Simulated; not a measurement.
# MgIr, a composed functional: a self-consistent calculation at fixed positions

Program: an electronic-structure code (development build), plane waves with its own PAW datasets. The cell is a known structure type with other elements put in, then strained and with its atoms displaced. It was generated, and needn't be a real material.

## Input

Lengths are in Å, energies in eV and positions fractional. Keys for the starting density, mixing and convergence are left out.

```yaml
crystal:
  lattice:
    - [3.22078, -0.010298, -0.034386]
    - [-0.010298, 3.193197, -0.016132]
    - [-0.034386, -0.016132, 3.262976]
  atoms:
    - { symbol: Mg, position: [0.017151, 0.947332, 0.952197] }
    - { symbol: Ir, position: [0.471766, 0.55495, 0.508311] }
kpoints:
  mp_grid: { grid: [6, 6, 6], shift: [0.5, 0.5, 0.0] }
magnetization:
  spin_polarized: false
scf:
  occupations: { method: fermi_dirac, width: 0.0125 }
  lower_state_search: "off"
hamiltonian:
  pseudopotentials: { kind: paw }
  xc: { exchange: r2scan, correlation: pbesol }
basis:
  ecutwfc: 500
```

## Result

- Free energy: -13890.1460 eV per cell, -6945.0730 eV per atom (its zero depends on the PAW datasets)
- Energy extrapolated to zero smearing: -13890.1456 eV per cell
- Valence electrons: 27
- k-points at the start of the run: 108
- Spin: not polarised

Electrons near each atom are the smooth valence density's integral over a sphere (radii in Å: Mg 1.40, Ir 1.40). The spheres may overlap, only waves up to 11 Å⁻¹ are summed, and the values aren't ionic charges.

| Atom | Electrons |
|---|---|
| Mg 1 | 9.36 |
| Ir 2 | 15.89 |

Long-wave Fourier components of the smooth valence density, as its integral over the cell times exp(-iG·r), in electrons:

| h k l | d, Å | Re | Im |
|---|---|---|---|
| 0 0 1 | 3.262 | -3.74 | 2.80 |
| 1 0 0 | 3.220 | -3.22 | -2.71 |
| 0 1 0 | 3.193 | -3.06 | 6.06 |
| 1 0 -1 | 2.317 | 12.8 | -0.83 |
| 0 1 -1 | 2.293 | 13.1 | -1.87 |
| 1 -1 0 | 2.275 | 11.7 | 0.91 |
| 0 1 1 | 2.271 | 11.5 | 0.93 |
| 1 0 1 | 2.268 | 13.0 | 2.06 |
| 1 1 0 | 2.260 | 12.9 | 0.19 |
| 1 1 -1 | 1.877 | 0.46 | 0.17 |
| 1 -1 -1 | 1.873 | -0.15 | -6.44 |
| 1 -1 1 | 1.859 | 1.00 | -3.00 |
| 1 1 1 | 1.839 | -0.02 | 3.77 |
| 0 0 2 | 1.631 | 7.65 | 2.43 |

This state isn't known to be the ground state.
